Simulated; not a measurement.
# PdMg3Ni4Sb4, r2SCAN with spin-orbit coupling: a self-consistent calculation at fixed positions

Program: an electronic-structure code (development build), plane waves with its own PAW datasets. The cell is a crystal's, with a point defect. It was generated, and needn't be a real material.

## Input

Lengths are in Å, energies in eV and positions fractional. Keys for the starting density, mixing and convergence are left out.

```yaml
crystal:
  lattice:
    - [6.783871, -0.195995, 0.227641]
    - [-0.123261, 4.310416, 0.04954]
    - [0.244112, 0.084472, 7.550966]
  atoms:
    - { symbol: Pd, position: [0.973105, 0.257801, 0.680258] }
    - { symbol: Mg, position: [0.47795, 0.735687, 0.173654] }
    - { symbol: Mg, position: [0.496157, 0.252182, 0.821427] }
    - { symbol: Mg, position: [0.998826, 0.715696, 0.303199] }
    - { symbol: Ni, position: [0.333282, 0.255533, 0.444025] }
    - { symbol: Ni, position: [0.154398, 0.761593, 0.94166] }
    - { symbol: Ni, position: [0.853139, 0.219466, 0.053965] }
    - { symbol: Ni, position: [0.654065, 0.777422, 0.546172] }
    - { symbol: Sb, position: [0.186893, 0.220531, 0.118664] }
    - { symbol: Sb, position: [0.269085, 0.749654, 0.618616] }
    - { symbol: Sb, position: [0.72873, 0.240515, 0.35883] }
    - { symbol: Sb, position: [0.785201, 0.724533, 0.905909] }
kpoints:
  mp_grid: { grid: [3, 4, 3], shift: [0.5, 0.5, 0.0] }
magnetization:
  noncollinear: true
  spin_orbit: true
scf:
  occupations: { method: fermi_dirac }
hamiltonian:
  pseudopotentials: { kind: paw_fr }
  xc: r2scan
basis:
  ecutwfc: 500
```

## Result

- Free energy: -62087.6213 eV per cell, -5173.9684 eV per atom (its zero depends on the PAW datasets)
- Energy extrapolated to zero smearing: -62087.5159 eV per cell
- Valence electrons: 180
- k-points at the start of the run: 18
- Spin: spinor wavefunctions, with every site's spin moment under 0.01 μB

Electrons near each atom are the smooth valence density's integral over a sphere (radii in Å: Pd 1.40, Mg 1.40, Ni 1.38, Sb 1.40). The spheres may overlap, only waves up to 11 Å⁻¹ are summed, and the values aren't ionic charges.

| Atom | Electrons |
|---|---|
| Pd 1 | 17.12 |
| Mg 2 | 8.87 |
| Mg 3 | 8.80 |
| Mg 4 | 8.98 |
| Ni 5 | 17.60 |
| Ni 6 | 17.79 |
| Ni 7 | 18.04 |
| Ni 8 | 17.55 |
| Sb 9 | 13.42 |
| Sb 10 | 13.28 |
| Sb 11 | 13.34 |
| Sb 12 | 13.33 |

Long-wave Fourier components of the smooth valence density, as its integral over the cell times exp(-iG·r), in electrons:

| h k l | d, Å | Re | Im |
|---|---|---|---|
| 0 0 1 | 7.537 | 0.46 | 3.04 |
| 1 0 0 | 6.764 | 13.6 | 0.85 |
| 1 0 1 | 5.210 | 25.9 | 5.48 |
| 1 0 -1 | 4.875 | 24.3 | -3.02 |
| 0 1 0 | 4.304 | 3.89 | -6.47 |
| 0 1 1 | 3.779 | -12.6 | 2.55 |
| 0 0 2 | 3.768 | 26.4 | -4.78 |
| 1 -1 0 | 3.732 | -3.25 | 9.75 |
| 0 1 -1 | 3.697 | 16.1 | 4.25 |
| 1 1 0 | 3.539 | 3.01 | -7.13 |
| 1 0 2 | 3.390 | -9.53 | -7.01 |
| 2 0 0 | 3.382 | -22.1 | 3.14 |
| 1 -1 1 | 3.364 | -13.3 | -9.39 |
| 1 -1 -1 | 3.325 | -10.8 | -2.98 |

This state isn't known to be the ground state.
